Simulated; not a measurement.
# SrTl, HSE06: a self-consistent calculation at fixed positions

Program: an electronic-structure code (development build), plane waves with its own PAW datasets. The cell matches entry 1527197 of the Crystallography Open Database, at 1.020 times its volume per atom.

## Input

Lengths are in Å, energies in eV and positions fractional. Keys for the starting density, mixing and convergence are left out.

```yaml
crystal:
  lattice:
    - [4.064769, 0.0, 0.0]
    - [0.0, 4.064769, 0.0]
    - [0.0, 0.0, 4.064769]
  atoms:
    - { symbol: Sr, position: [0.0, 0.0, 0.0] }
    - { symbol: Tl, position: [0.5, 0.5, 0.5] }
kpoints:
  mp_grid: { grid: [3, 3, 3], shift: [0, 0, 0] }
magnetization:
  spin_polarized: false
scf:
  occupations: { method: gaussian, width: 0.0785 }
hamiltonian:
  pseudopotentials: { kind: paw }
  xc: hse06
basis:
  ecutwfc: 420
```

## Result

The hybrid ran on the mesh above. Its free energy and density were then corrected to a 5×5×5 mesh, by adding the change that a PBE run showed between the two meshes.

- Free energy: -14995.2053 eV per cell, -7497.6027 eV per atom (its zero depends on the PAW datasets)
- Valence electrons: 23
- k-points at the start of the run: 4
- Spin: not polarised

Electrons near each atom are the smooth valence density's integral over a sphere (radii in Å: Sr 1.40, Tl 1.40). The spheres may overlap, only waves up to 11 Å⁻¹ are summed, and the values aren't ionic charges.

| Atom | Electrons |
|---|---|
| Sr 1 | 8.01 |
| Tl 2 | 11.31 |

Long-wave Fourier components of the smooth valence density, as its integral over the cell times exp(-iG·r), in electrons:

| h k l | d, Å | Re | Im |
|---|---|---|---|
| 0 0 1 | 4.065 | -2.90 | 0.00 |
| 0 1 0 | 4.065 | -2.90 | 0.00 |
| 1 0 0 | 4.065 | -2.90 | 0.00 |
| 0 1 1 | 2.874 | 10.9 | 0.00 |
| 0 1 -1 | 2.874 | 10.9 | 0.00 |
| 1 0 1 | 2.874 | 10.9 | 0.00 |
| 1 0 -1 | 2.874 | 10.9 | 0.00 |
| 1 1 0 | 2.874 | 10.9 | 0.00 |
| 1 -1 0 | 2.874 | 10.9 | 0.00 |
| 1 1 1 | 2.347 | -1.64 | 0.00 |
| 1 1 -1 | 2.347 | -1.64 | 0.00 |
| 1 -1 1 | 2.347 | -1.64 | 0.00 |
| 1 -1 -1 | 2.347 | -1.64 | 0.00 |
| 0 0 2 | 2.032 | 6.35 | 0.00 |

This state isn't known to be the ground state.
